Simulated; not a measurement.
# Si4Mg4, PBE: a self-consistent calculation at fixed positions

Program: an electronic-structure code (development build), plane waves with its own PAW datasets. The cell is a known structure type with other elements put in, then strained and with its atoms displaced. It was generated, and needn't be a real material.

## Input

Lengths are in Å, energies in eV and positions fractional. Keys for the starting density, mixing and convergence are left out.

```yaml
crystal:
  lattice:
    - [4.767462, 0.010887, 0.017393]
    - [0.010887, 4.794331, -0.006592]
    - [0.017393, -0.006592, 4.778552]
  atoms:
    - { symbol: Si, position: [0.829477, 0.85414, 0.844767] }
    - { symbol: Si, position: [0.69067, 0.164623, 0.349688] }
    - { symbol: Si, position: [0.318619, 0.647985, 0.136131] }
    - { symbol: Si, position: [0.176114, 0.330574, 0.679685] }
    - { symbol: Mg, position: [0.107273, 0.102582, 0.102235] }
    - { symbol: Mg, position: [0.326507, 0.840483, 0.597415] }
    - { symbol: Mg, position: [0.637305, 0.366851, 0.881733] }
    - { symbol: Mg, position: [0.853679, 0.627545, 0.353185] }
kpoints:
  mp_grid: { grid: [4, 4, 4], shift: [0.0, 0.5, 0.0] }
magnetization:
  spin_polarized: false
scf:
  occupations: { method: fermi_dirac }
  lower_state_search: "off"
hamiltonian:
  pseudopotentials: { kind: paw }
  xc: pbe
basis:
  ecutwfc: 420
```

## Result

- Free energy: -10232.0843 eV per cell, -1279.0105 eV per atom (its zero depends on the PAW datasets)
- Energy extrapolated to zero smearing: -10232.0404 eV per cell
- Valence electrons: 56
- k-points at the start of the run: 32
- Spin: not polarised

Electrons near each atom are the smooth valence density's integral over a sphere (radii in Å: Si 1.40, Mg 1.40). The spheres may overlap, only waves up to 11 Å⁻¹ are summed, and the values aren't ionic charges.

| Atom | Electrons |
|---|---|
| Si 1 | 3.61 |
| Si 2 | 3.54 |
| Si 3 | 3.59 |
| Si 4 | 3.55 |
| Mg 5 | 9.92 |
| Mg 6 | 9.60 |
| Mg 7 | 9.72 |
| Mg 8 | 9.65 |

Long-wave Fourier components of the smooth valence density, as its integral over the cell times exp(-iG·r), in electrons:

| h k l | d, Å | Re | Im |
|---|---|---|---|
| 0 1 0 | 4.794 | -0.14 | 1.51 |
| 0 0 1 | 4.778 | 1.52 | -0.84 |
| 1 0 0 | 4.767 | 2.71 | 0.39 |
| 0 1 -1 | 3.389 | -1.05 | -13.1 |
| 1 1 0 | 3.388 | 6.04 | -12.0 |
| 1 0 1 | 3.387 | 3.43 | -8.46 |
| 0 1 1 | 3.380 | 2.59 | -13.8 |
| 1 -1 0 | 3.373 | 0.32 | -12.8 |
| 1 0 -1 | 3.363 | -0.94 | 12.3 |
| 1 1 1 | 2.768 | 7.13 | 8.87 |
| 1 -1 1 | 2.765 | 9.75 | -7.64 |
| 1 1 -1 | 2.760 | 9.28 | -8.81 |
| 1 -1 -1 | 2.746 | 11.0 | 6.87 |
| 0 2 0 | 2.397 | -2.42 | -0.36 |

This state isn't known to be the ground state.
